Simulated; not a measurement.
# Rh2OsIn3Gd3, a composed functional: a self-consistent calculation at fixed positions

Program: an electronic-structure code (development build), plane waves with its own PAW datasets. The cell is a crystal's, with a point defect. It was generated, and needn't be a real material.

## Input

Lengths are in Å, energies in eV and positions fractional. Keys for the starting density, mixing and convergence are left out.

```yaml
crystal:
  lattice:
    - [7.698492, -0.023, 0.180875]
    - [-3.869165, 6.445195, -0.041259]
    - [0.094948, 0.029809, 4.02863]
  atoms:
    - { symbol: Rh, position: [0.325536, 0.650079, 0.085633] }
    - { symbol: Os, position: [0.63738, 0.332677, 0.05332] }
    - { symbol: Rh, position: [0.988479, 0.9765, 0.497664] }
    - { symbol: In, position: [0.243641, 0.98975, 0.985484] }
    - { symbol: In, position: [0.774612, 0.785919, 0.971494] }
    - { symbol: In, position: [0.01782, 0.259858, 0.976387] }
    - { symbol: Gd, position: [0.565866, 0.002117, 0.469268] }
    - { symbol: Gd, position: [0.420381, 0.400857, 0.481906] }
    - { symbol: Gd, position: [0.003866, 0.559561, 0.519552] }
kpoints:
  mp_grid: { grid: [3, 3, 5], shift: [0.0, 0.0, 0.0] }
magnetization:
  spin_polarized: false
scf:
  occupations: { method: fermi_dirac }
  lower_state_search: standard
hamiltonian:
  pseudopotentials: { kind: paw }
  xc: { exchange: r2scan, correlation: pbesol }
basis:
  ecutwfc: 500
```

## Result

- Free energy: -69171.4311 eV per cell, -7685.7146 eV per atom (its zero depends on the PAW datasets)
- Energy extrapolated to zero smearing: -69171.2234 eV per cell
- Valence electrons: 143
- k-points at the start of the run: 23
- Spin: not polarised

Electrons near each atom are the smooth valence density's integral over a sphere (radii in Å: Rh 1.40, Os 1.40, In 1.40, Gd 1.40). The spheres may overlap, only waves up to 11 Å⁻¹ are summed, and the values aren't ionic charges.

| Atom | Electrons |
|---|---|
| Rh 1 | 16.34 |
| Os 2 | 14.90 |
| Rh 3 | 16.46 |
| In 4 | 11.62 |
| In 5 | 11.68 |
| In 6 | 11.59 |
| Gd 7 | 15.91 |
| Gd 8 | 16.00 |
| Gd 9 | 15.90 |

Long-wave Fourier components of the smooth valence density, as its integral over the cell times exp(-iG·r), in electrons:

| h k l | d, Å | Re | Im |
|---|---|---|---|
| 1 -1 0 | 6.621 | 1.61 | -1.21 |
| 1 0 0 | 6.583 | 0.11 | -4.81 |
| 0 1 0 | 6.433 | 0.64 | -0.78 |
| 0 0 1 | 4.025 | -1.47 | -9.28 |
| 2 -1 0 | 3.846 | 14.4 | 4.14 |
| 1 -2 0 | 3.756 | 17.4 | 0.78 |
| 1 1 0 | 3.735 | 9.43 | 13.5 |
| 1 0 1 | 3.510 | -7.26 | 8.78 |
| 1 -1 1 | 3.490 | 1.33 | 7.10 |
| 0 1 1 | 3.436 | -3.86 | 4.73 |
| 1 -1 -1 | 3.390 | -4.31 | -2.41 |
| 0 1 -1 | 3.389 | -4.64 | -2.63 |
| 1 0 -1 | 3.363 | -0.90 | -13.4 |
| 2 -2 0 | 3.311 | 16.2 | -5.97 |

This state isn't known to be the ground state.
